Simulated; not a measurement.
# IrMn3N, PBE +U with spin-orbit coupling: a self-consistent calculation at fixed positions

Program: an electronic-structure code (development build), plane waves with its own PAW datasets. The cell matches entry 1009040 of the Crystallography Open Database, at 0.970 times its volume per atom.

## Input

Lengths are in Å, energies in eV and positions fractional. Keys for the starting density, mixing and convergence are left out.

```yaml
crystal:
  lattice:
    - [3.87389707, 0.0, 0.0]
    - [0.0, 3.87389707, 0.0]
    - [0.0, 0.0, 3.87389707]
  atoms:
    - { symbol: Ir, position: [0.0, 0.0, 0.0], spin: 1, spin_axis: [0.32877, 0.88198, 0.33766] }
    - { symbol: Mn, position: [0.0, 0.5, 0.5], spin: 4.5, spin_axis: [-0.3197, 0.56528, -0.76043] }
    - { symbol: Mn, position: [0.5, 0.0, 0.5], spin: 4.5, spin_axis: [-0.43929, 0.81946, 0.36812] }
    - { symbol: Mn, position: [0.5, 0.5, 0.0], spin: 4.5, spin_axis: [0.33852, 0.2125, -0.91665] }
    - { symbol: "N", position: [0.5, 0.5, 0.5] }
kpoints:
  mp_grid: { grid: [5, 5, 5], shift: [0.0, 0.0, 0.0] }
magnetization:
  noncollinear: true
  spin_orbit: true
scf:
  occupations: { method: fermi_dirac, width: 0.0447 }
hamiltonian:
  pseudopotentials: { kind: paw_fr }
  xc: pbe
  hubbard:
    projectors: all-electron-ortho-atomic
    sites:
      - { species: Ir, l: d, u_eff: 2.16 }
      - { species: Mn, l: d, u_eff: 1.75 }
basis:
  ecutwfc: 420
```

## Result

- Free energy: -24044.5480 eV per cell, -4808.9096 eV per atom (its zero depends on the PAW datasets)
- Energy extrapolated to zero smearing: -24044.5411 eV per cell
- Valence electrons: 67
- k-points at the start of the run: 63
- Spin: spinor wavefunctions
- Total spin moment of the cell: about (0.0, 0.0, 0.0) μB

Electrons near each atom are the smooth valence density's integral over a sphere (radii in Å: Ir 1.40, Mn 1.40, N 1.02). The spheres may overlap, only waves up to 11 Å⁻¹ are summed, and the values aren't ionic charges. The spin moments are the program's own, under a smooth weight round each atom that overlaps its neighbours', so an atom can show some of a neighbour's spin and they needn't add up to the total.

| Atom | Electrons | Spin moment (x, y, z), μB |
|---|---|---|
| Ir 1 | 16.11 | 0.01, -0.01, 0.01 |
| Mn 2 | 15.02 | -2.57, -1.29, 1.30 |
| Mn 3 | 15.02 | 1.31, 2.56, 1.31 |
| Mn 4 | 15.02 | 1.29, -1.29, -2.58 |
| N 5 | 5.27 | 0.00, 0.00, 0.00 |

Eigenvalues of the Hubbard occupation matrices (spin and orbital together):

- Ir 1 5d: 0.73 0.74 0.78 0.83 0.83 0.83 0.88 0.90 0.90 0.93
- Mn 2 3d: 0.12 0.14 0.14 0.26 0.36 0.75 0.91 0.96 0.96 0.98
- Mn 3 3d: 0.12 0.14 0.14 0.26 0.36 0.75 0.91 0.96 0.96 0.98
- Mn 4 3d: 0.12 0.14 0.14 0.26 0.36 0.75 0.91 0.96 0.96 0.98

Long-wave Fourier components of the smooth valence density, as its integral over the cell times exp(-iG·r), in electrons:

| h k l | d, Å | Re | Im |
|---|---|---|---|
| 0 0 1 | 3.874 | -3.43 | 0.00 |
| 0 1 0 | 3.874 | -3.43 | 0.00 |
| 1 0 0 | 3.874 | -3.43 | 0.00 |
| 0 1 1 | 2.739 | 2.41 | 0.00 |
| 0 1 -1 | 2.739 | 2.41 | 0.00 |
| 1 0 1 | 2.739 | 2.41 | 0.00 |
| 1 0 -1 | 2.739 | 2.41 | 0.00 |
| 1 1 0 | 2.739 | 2.41 | 0.00 |
| 1 -1 0 | 2.739 | 2.41 | 0.00 |
| 1 1 1 | 2.237 | 29.3 | 0.00 |
| 1 1 -1 | 2.237 | 29.3 | 0.00 |
| 1 -1 1 | 2.237 | 29.3 | 0.00 |
| 1 -1 -1 | 2.237 | 29.3 | 0.00 |
| 0 0 2 | 1.937 | 29.1 | 0.00 |

This state isn't known to be the ground state.
